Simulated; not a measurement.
# CsAlMo2S8, BLYP: a self-consistent calculation at fixed positions

Program: an electronic-structure code (development build), plane waves with its own PAW datasets. The cell is a known structure type with other elements put in, at an estimated volume. It was generated, and needn't be a real material.

## Input

Lengths are in Å, energies in eV and positions fractional. Keys for the starting density, mixing and convergence are left out.

```yaml
crystal:
  lattice:
    - [6.674485, 0.0, 0.0]
    - [-3.337243, 5.780278, 0.0]
    - [0.0, 0.0, 9.663635]
  atoms:
    - { symbol: Cs, position: [0.0, 0.0, 0.0] }
    - { symbol: Al, position: [0.0, 0.0, 0.5] }
    - { symbol: Mo, position: [0.33333, 0.66667, 0.70401] }
    - { symbol: Mo, position: [0.66667, 0.33333, 0.29599] }
    - { symbol: S, position: [0.33333, 0.66667, 0.9182] }
    - { symbol: S, position: [0.66667, 0.33333, 0.0818] }
    - { symbol: S, position: [0.1585, 0.317, 0.6377] }
    - { symbol: S, position: [0.683, 0.8415, 0.6377] }
    - { symbol: S, position: [0.1585, 0.8415, 0.6377] }
    - { symbol: S, position: [0.317, 0.1585, 0.3623] }
    - { symbol: S, position: [0.8415, 0.683, 0.3623] }
    - { symbol: S, position: [0.8415, 0.1585, 0.3623] }
kpoints:
  mp_grid: { grid: [3, 3, 2], shift: [0.0, 0.0, 0.5] }
magnetization:
  spin_polarized: false
scf:
  occupations: { method: fermi_dirac }
  lower_state_search: "off"
hamiltonian:
  pseudopotentials: { kind: paw }
  xc: blyp
basis:
  ecutwfc: 420
```

## Result

- Free energy: -23427.5431 eV per cell, -1952.2953 eV per atom (its zero depends on the PAW datasets)
- Energy extrapolated to zero smearing: -23427.5378 eV per cell
- Valence electrons: 88
- k-points at the start of the run: 4
- Spin: not polarised

Electrons near each atom are the smooth valence density's integral over a sphere (radii in Å: Cs 1.40, Al 1.40, Mo 1.40, S 1.32). The spheres may overlap, only waves up to 11 Å⁻¹ are summed, and the values aren't ionic charges.

| Atom | Electrons |
|---|---|
| Cs 1 | 6.66 |
| Al 2 | 2.87 |
| Mo 3 | 13.48 |
| Mo 4 | 13.48 |
| S 5 | 5.50 |
| S 6 | 5.50 |
| S 7 | 5.60 |
| S 8 | 5.60 |
| S 9 | 5.60 |
| S 10 | 5.60 |
| S 11 | 5.60 |
| S 12 | 5.60 |

Long-wave Fourier components of the smooth valence density, as its integral over the cell times exp(-iG·r), in electrons:

| h k l | d, Å | Re | Im |
|---|---|---|---|
| 0 0 1 | 9.664 | -14.0 | 0.00 |
| 1 0 0 | 5.780 | -1.79 | 0.00 |
| 0 1 0 | 5.780 | -1.79 | 0.00 |
| 1 -1 0 | 5.780 | -1.79 | 0.00 |
| 0 1 1 | 4.961 | -27.6 | 0.00 |
| 0 1 -1 | 4.961 | 26.6 | 0.00 |
| 1 0 1 | 4.961 | 26.6 | 0.00 |
| 1 0 -1 | 4.961 | -27.6 | 0.00 |
| 1 -1 1 | 4.961 | -27.6 | 0.00 |
| 1 -1 -1 | 4.961 | 26.6 | 0.00 |
| 0 0 2 | 4.832 | -10.7 | 0.00 |
| 1 0 2 | 3.707 | 1.49 | 0.00 |
| 1 0 -2 | 3.707 | 18.9 | 0.00 |
| 0 1 2 | 3.707 | 18.9 | 0.00 |

This state isn't known to be the ground state.
